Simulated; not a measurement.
# Mn4As4, PBE: a self-consistent calculation at fixed positions

Program: an electronic-structure code (development build), plane waves with its own PAW datasets. The cell is strained, with displaced atoms. It was generated, and needn't be a real material.

## Input

Lengths are in Å, energies in eV and positions fractional. Keys for the starting density, mixing and convergence are left out.

```yaml
crystal:
  lattice:
    - [5.376972, 3.085621, 0.001668]
    - [-1.808354, 3.113386, 0.006449]
    - [1.780642, 3.10881, 5.516843]
  atoms:
    - { symbol: Mn, position: [0.002634, 0.966488, 0.009002] }
    - { symbol: Mn, position: [0.504503, 0.484918, 0.010208] }
    - { symbol: Mn, position: [0.252763, 0.247486, 0.500422] }
    - { symbol: Mn, position: [0.74423, 0.745163, 0.488539] }
    - { symbol: As, position: [0.069742, 0.363176, 0.240246] }
    - { symbol: As, position: [0.536414, 0.877255, 0.274955] }
    - { symbol: As, position: [0.461138, 0.113006, 0.755573] }
    - { symbol: As, position: [0.909546, 0.61356, 0.779213] }
kpoints:
  mp_grid: { grid: [4, 5, 3], shift: [0.0, 0.5, 0.0] }
magnetization:
  spin_polarized: false
scf:
  occupations: { method: fermi_dirac }
  lower_state_search: "off"
hamiltonian:
  pseudopotentials: { kind: paw }
  xc: pbe
basis:
  ecutwfc: 420
```

## Result

- Free energy: -35019.2489 eV per cell, -4377.4061 eV per atom (its zero depends on the PAW datasets)
- Energy extrapolated to zero smearing: -35018.9891 eV per cell
- Valence electrons: 120
- k-points at the start of the run: 31
- Spin: not polarised

Electrons near each atom are the smooth valence density's integral over a sphere (radii in Å: Mn 1.40, As 1.40). The spheres may overlap, only waves up to 11 Å⁻¹ are summed, and the values aren't ionic charges.

| Atom | Electrons |
|---|---|
| Mn 1 | 14.71 |
| Mn 2 | 14.99 |
| Mn 3 | 14.70 |
| Mn 4 | 14.79 |
| As 5 | 14.33 |
| As 6 | 14.40 |
| As 7 | 14.25 |
| As 8 | 14.31 |

Long-wave Fourier components of the smooth valence density, as its integral over the cell times exp(-iG·r), in electrons:

| h k l | d, Å | Re | Im |
|---|---|---|---|
| 0 0 1 | 5.513 | 1.60 | -2.59 |
| 1 0 1 | 5.405 | -0.36 | -0.38 |
| 1 0 0 | 5.402 | -3.27 | 1.44 |
| 0 1 1 | 3.426 | -2.68 | 0.33 |
| 0 1 0 | 3.419 | 0.33 | 0.67 |
| 1 0 2 | 3.162 | -3.09 | -2.30 |
| 1 0 -1 | 3.161 | 8.23 | 1.21 |
| 1 -1 0 | 3.120 | 25.1 | -3.71 |
| 1 1 1 | 3.106 | 25.5 | 2.83 |
| 2 0 1 | 3.100 | 16.1 | -1.38 |
| 0 0 2 | 2.756 | 2.48 | 4.91 |
| 1 -1 -1 | 2.719 | -33.3 | -3.41 |
| 1 -1 1 | 2.712 | 32.6 | -8.13 |
| 1 1 2 | 2.710 | 33.4 | -4.23 |

This state isn't known to be the ground state.
